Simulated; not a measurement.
# Ru2N2, PBE: a self-consistent calculation at fixed positions

Program: an electronic-structure code (development build), plane waves with its own PAW datasets. The cell is a known structure type with other elements put in, at an estimated volume. It was generated, and needn't be a real material.

## Input

Lengths are in Å, energies in eV and positions fractional. Keys for the starting density, mixing and convergence are left out.

```yaml
crystal:
  lattice:
    - [4.29864893, 2.14932446, 2.14932446]
    - [2.14932446, 4.29864893, 2.14932446]
    - [2.14932446, 2.14932446, 4.29864893]
  atoms:
    - { symbol: Ru, position: [0.0, 0.0, 0.0], spin: 2.0 }
    - { symbol: Ru, position: [0.5, 0.5, 0.5], spin: -2.0 }
    - { symbol: "N", position: [0.25, 0.25, 0.25] }
    - { symbol: "N", position: [0.75, 0.75, 0.75] }
kpoints:
  mp_grid: { grid: [7, 7, 7], shift: [0.5, 0.5, 0.5] }
magnetization:
  spin_polarized: true
scf:
  occupations: { method: fermi_dirac, width: 0.067 }
hamiltonian:
  pseudopotentials: { kind: paw }
  xc: pbe
basis:
  ecutwfc: 420
```

## Result

- Free energy: -12521.7346 eV per cell, -3130.4336 eV per atom (its zero depends on the PAW datasets)
- Energy extrapolated to zero smearing: -12521.6922 eV per cell
- Valence electrons: 42
- k-points at the start of the run: 44
- Spin: collinear
- Total spin moment of the cell: about -1.5 μB

Electrons near each atom are the smooth valence density's integral over a sphere (radii in Å: Ru 1.40, N 1.02). The spheres may overlap, only waves up to 11 Å⁻¹ are summed, and the values aren't ionic charges. The spin moments are the program's own, from other spheres that don't overlap.

| Atom | Electrons | Spin moment, μB |
|---|---|---|
| Ru 1 | 15.43 | -0.51 |
| Ru 2 | 15.43 | -0.51 |
| N 3 | 4.95 | -0.10 |
| N 4 | 4.95 | -0.10 |

Long-wave Fourier components of the smooth valence density, as its integral over the cell times exp(-iG·r), in electrons:

| h k l | d, Å | Re | Im |
|---|---|---|---|
| 0 1 1 | 2.482 | 10.3 | 0.00 |
| 1 0 1 | 2.482 | 10.3 | 0.00 |
| 1 1 0 | 2.482 | 10.3 | 0.00 |
| 2 2 2 | 2.482 | 10.2 | 0.00 |
| 1 1 2 | 2.149 | 17.5 | 0.00 |
| 1 2 1 | 2.149 | 17.5 | 0.00 |
| 2 1 1 | 2.149 | 17.5 | 0.00 |
| 0 1 -1 | 1.520 | 8.64 | 0.00 |
| 1 0 -1 | 1.520 | 8.64 | 0.00 |
| 1 -1 0 | 1.520 | 8.64 | 0.00 |
| 2 3 3 | 1.520 | 8.65 | 0.00 |
| 3 2 3 | 1.520 | 8.65 | 0.00 |
| 3 3 2 | 1.520 | 8.65 | 0.00 |
| 0 0 2 | 1.296 | 2.61 | 0.00 |

This state isn't known to be the ground state.
